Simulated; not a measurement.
# Zr4O8, a composed functional: a self-consistent calculation at fixed positions

Program: an electronic-structure code (development build), plane waves with its own PAW datasets. The cell matches entry 2108450 of the Crystallography Open Database, at 1.016 times its volume per atom.

## Input

Lengths are in Å, energies in eV and positions fractional. Keys for the starting density, mixing and convergence are left out.

```yaml
crystal:
  lattice:
    - [5.17375206, 0.0, 0.0]
    - [0.0, 5.23554801, 0.0]
    - [-0.85490089, 0.0, 5.27507007]
  atoms:
    - { symbol: Zr, position: [0.2751, 0.0402, 0.2097] }
    - { symbol: Zr, position: [0.7249, 0.5402, 0.2903] }
    - { symbol: Zr, position: [0.7249, 0.9598, 0.7903] }
    - { symbol: Zr, position: [0.2751, 0.4598, 0.7097] }
    - { symbol: O, position: [0.0693, 0.332, 0.3441] }
    - { symbol: O, position: [0.9307, 0.832, 0.1559] }
    - { symbol: O, position: [0.9307, 0.668, 0.6559] }
    - { symbol: O, position: [0.0693, 0.168, 0.8441] }
    - { symbol: O, position: [0.4501, 0.7557, 0.478] }
    - { symbol: O, position: [0.5499, 0.2557, 0.022] }
    - { symbol: O, position: [0.5499, 0.2443, 0.522] }
    - { symbol: O, position: [0.4501, 0.7443, 0.978] }
kpoints:
  mp_grid: { grid: [4, 4, 4], shift: [0.0, 0.0, 0.5] }
magnetization:
  spin_polarized: false
scf:
  occupations: { method: fermi_dirac }
  lower_state_search: "off"
hamiltonian:
  pseudopotentials: { kind: paw }
  xc: { exchange: r2scan, correlation: pbesol }
basis:
  ecutwfc: 500
```

## Result

- Free energy: -21392.4296 eV per cell, -1782.7025 eV per atom (its zero depends on the PAW datasets)
- Energy extrapolated to zero smearing: -21392.4296 eV per cell
- Valence electrons: 96
- k-points at the start of the run: 24
- Spin: not polarised

Electrons near each atom are the smooth valence density's integral over a sphere (radii in Å: Zr 1.40, O 0.95). The spheres may overlap, only waves up to 11 Å⁻¹ are summed, and the values aren't ionic charges.

| Atom | Electrons |
|---|---|
| Zr 1 | 10.20 |
| Zr 2 | 10.20 |
| Zr 3 | 10.20 |
| Zr 4 | 10.20 |
| O 5 | 5.85 |
| O 6 | 5.85 |
| O 7 | 5.85 |
| O 8 | 5.85 |
| O 9 | 5.83 |
| O 10 | 5.83 |
| O 11 | 5.83 |
| O 12 | 5.83 |

Long-wave Fourier components of the smooth valence density, as its integral over the cell times exp(-iG·r), in electrons:

| h k l | d, Å | Re | Im |
|---|---|---|---|
| 1 0 0 | 5.107 | -6.41 | 0.00 |
| 0 1 1 | 3.716 | 11.9 | 0.00 |
| 0 1 -1 | 3.716 | 11.9 | 0.00 |
| 1 1 0 | 3.656 | -8.13 | 0.00 |
| 1 -1 0 | 3.656 | 8.13 | 0.00 |
| 1 1 -1 | 3.180 | 24.0 | 0.00 |
| 1 -1 -1 | 3.180 | 24.0 | 0.00 |
| 1 1 1 | 2.856 | -13.1 | 0.00 |
| 1 -1 1 | 2.856 | -13.1 | 0.00 |
| 0 0 2 | 2.638 | -7.78 | 0.00 |
| 0 2 0 | 2.618 | -7.98 | 0.00 |
| 2 0 0 | 2.554 | 5.56 | 0.00 |
| 1 0 -2 | 2.513 | -16.3 | 0.00 |
| 0 1 2 | 2.356 | 5.97 | 0.00 |

This state isn't known to be the ground state.
